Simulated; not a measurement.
# AsBrCa2, PBE: a self-consistent calculation at fixed positions

Program: an electronic-structure code (development build), plane waves with its own PAW datasets. The cell is a known structure type with other elements put in, then strained and with its atoms displaced. It was generated, and needn't be a real material.

## Input

Lengths are in Å, energies in eV and positions fractional. Keys for the starting density, mixing and convergence are left out.

```yaml
crystal:
  lattice:
    - [2.144448, 3.712635, 0.004863]
    - [-2.15387, 3.718075, -0.000806]
    - [-2.141149, 1.245126, 7.252592]
  atoms:
    - { symbol: As, position: [0.501626, 0.928436, 0.512937] }
    - { symbol: Br, position: [0.002148, 0.989665, 0.04153] }
    - { symbol: Ca, position: [0.206069, 0.560842, 0.696306] }
    - { symbol: Ca, position: [0.749094, 0.419197, 0.279086] }
kpoints:
  mp_grid: { grid: [5, 5, 3], shift: [0.0, 0.0, 0.5] }
magnetization:
  spin_polarized: false
scf:
  occupations: { method: fermi_dirac }
  lower_state_search: "off"
hamiltonian:
  pseudopotentials: { kind: paw }
  xc: pbe
basis:
  ecutwfc: 420
```

## Result

- Free energy: -11278.8463 eV per cell, -2819.7116 eV per atom (its zero depends on the PAW datasets)
- Energy extrapolated to zero smearing: -11278.8463 eV per cell
- Valence electrons: 42
- k-points at the start of the run: 38
- Spin: not polarised

Electrons near each atom are the smooth valence density's integral over a sphere (radii in Å: As 1.40, Br 1.40, Ca 1.40). The spheres may overlap, only waves up to 11 Å⁻¹ are summed, and the values aren't ionic charges.

| Atom | Electrons |
|---|---|
| As 1 | 14.23 |
| Br 2 | 6.12 |
| Ca 3 | 8.51 |
| Ca 4 | 8.43 |

Long-wave Fourier components of the smooth valence density, as its integral over the cell times exp(-iG·r), in electrons:

| h k l | d, Å | Re | Im |
|---|---|---|---|
| 0 0 1 | 7.255 | -12.8 | -0.77 |
| 0 1 1 | 3.670 | -9.23 | -5.27 |
| 1 0 0 | 3.665 | -5.82 | 0.34 |
| 1 1 0 | 3.662 | -2.58 | -3.93 |
| 0 0 2 | 3.627 | 3.55 | -5.56 |
| 0 1 0 | 3.526 | 2.47 | 4.41 |
| 1 1 1 | 3.517 | 2.04 | -0.38 |
| 1 0 -1 | 3.514 | 2.30 | 0.94 |
| 1 0 1 | 3.073 | 23.4 | 0.51 |
| 0 1 2 | 3.071 | 23.7 | 4.05 |
| 1 1 -1 | 3.067 | 21.3 | 7.27 |
| 0 1 -1 | 2.833 | 1.10 | -4.17 |
| 1 1 2 | 2.827 | -4.90 | -3.05 |
| 1 0 -2 | 2.822 | -3.27 | -0.27 |

This state isn't known to be the ground state.
